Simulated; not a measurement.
# EuGeS4Li2, PBE +U: a self-consistent calculation at fixed positions

Program: an electronic-structure code (development build), plane waves with its own PAW datasets. The cell is strained, with displaced atoms. It was generated, and needn't be a real material.

## Input

Lengths are in Å, energies in eV and positions fractional. Keys for the starting density, mixing and convergence are left out.

```yaml
crystal:
  lattice:
    - [-3.355565, 3.464382, 3.756183]
    - [3.552521, -3.394954, 3.864633]
    - [3.194012, 3.233401, -3.697142]
  atoms:
    - { symbol: Eu, position: [0.034063, 0.011938, 0.044428] }
    - { symbol: Ge, position: [0.489814, 0.46881, 0.921868] }
    - { symbol: S, position: [0.485866, 0.43092, 0.611666] }
    - { symbol: S, position: [0.555668, 0.137008, 0.027188] }
    - { symbol: S, position: [0.835911, 0.901407, 0.417067] }
    - { symbol: S, position: [0.184146, 0.532065, 0.9961] }
    - { symbol: Li, position: [0.759319, 0.281204, 0.527492] }
    - { symbol: Li, position: [0.223104, 0.711785, 0.499784] }
kpoints:
  mp_grid: { grid: [4, 4, 4], shift: [0.0, 0.5, 0.5] }
magnetization:
  spin_polarized: true
scf:
  occupations: { method: methfessel_paxton, width: 0.0271 }
hamiltonian:
  pseudopotentials: { kind: paw }
  xc: pbe
  hubbard:
    projectors: all-electron-ortho-atomic
    sites: [{ species: Eu, l: f, u_eff: 6.47 }]
basis:
  ecutwfc: 420
```

## Result

- Free energy: -17084.3724 eV per cell, -2135.5465 eV per atom (its zero depends on the PAW datasets)
- Energy extrapolated to zero smearing: -17084.3724 eV per cell
- Valence electrons: 61
- k-points at the start of the run: 32
- Spin: collinear
- Total spin moment of the cell: about 7.0 μB

Electrons near each atom are the smooth valence density's integral over a sphere (radii in Å: Eu 1.40, Ge 1.40, S 1.32, Li 1.40). The spheres may overlap, only waves up to 11 Å⁻¹ are summed, and the values aren't ionic charges. The spin moments are the program's own, from other spheres that don't overlap.

| Atom | Electrons | Spin moment, μB |
|---|---|---|
| Eu 1 | 14.80 | 6.89 |
| Ge 2 | 13.93 | 0.00 |
| S 3 | 6.16 | 0.00 |
| S 4 | 5.28 | -0.01 |
| S 5 | 5.24 | -0.02 |
| S 6 | 5.42 | -0.01 |
| Li 7 | 3.06 | 0.00 |
| Li 8 | 2.44 | 0.00 |

Eigenvalues of the Hubbard occupation matrices (spin up; spin down):

- Eu 1 4f: 0.99 1.00 1.00 1.00 1.00 1.00 1.00; 0.00 0.00 0.00 0.00 0.00 0.00 0.00

Long-wave Fourier components of the smooth valence density, as its integral over the cell times exp(-iG·r), in electrons:

| h k l | d, Å | Re | Im |
|---|---|---|---|
| 0 1 0 | 5.177 | -1.02 | -5.26 |
| 1 0 0 | 5.076 | -2.86 | -2.57 |
| 0 1 -1 | 4.977 | -1.29 | 7.96 |
| 1 0 -1 | 4.920 | -1.20 | 3.20 |
| 1 -1 0 | 4.867 | 21.9 | -1.76 |
| 0 0 1 | 4.635 | 19.7 | 2.23 |
| 1 1 -1 | 3.806 | 12.7 | -3.19 |
| 1 -1 -1 | 3.367 | 12.2 | -4.06 |
| 1 -1 1 | 3.345 | 14.7 | 0.70 |
| 0 2 -1 | 3.032 | 23.5 | -7.68 |
| 1 1 0 | 3.015 | 23.0 | 9.05 |
| 2 0 -1 | 2.966 | 20.7 | -12.0 |
| 1 -2 0 | 2.884 | 3.69 | -0.59 |
| 1 1 -2 | 2.873 | 18.7 | 5.19 |

This state isn't known to be the ground state.
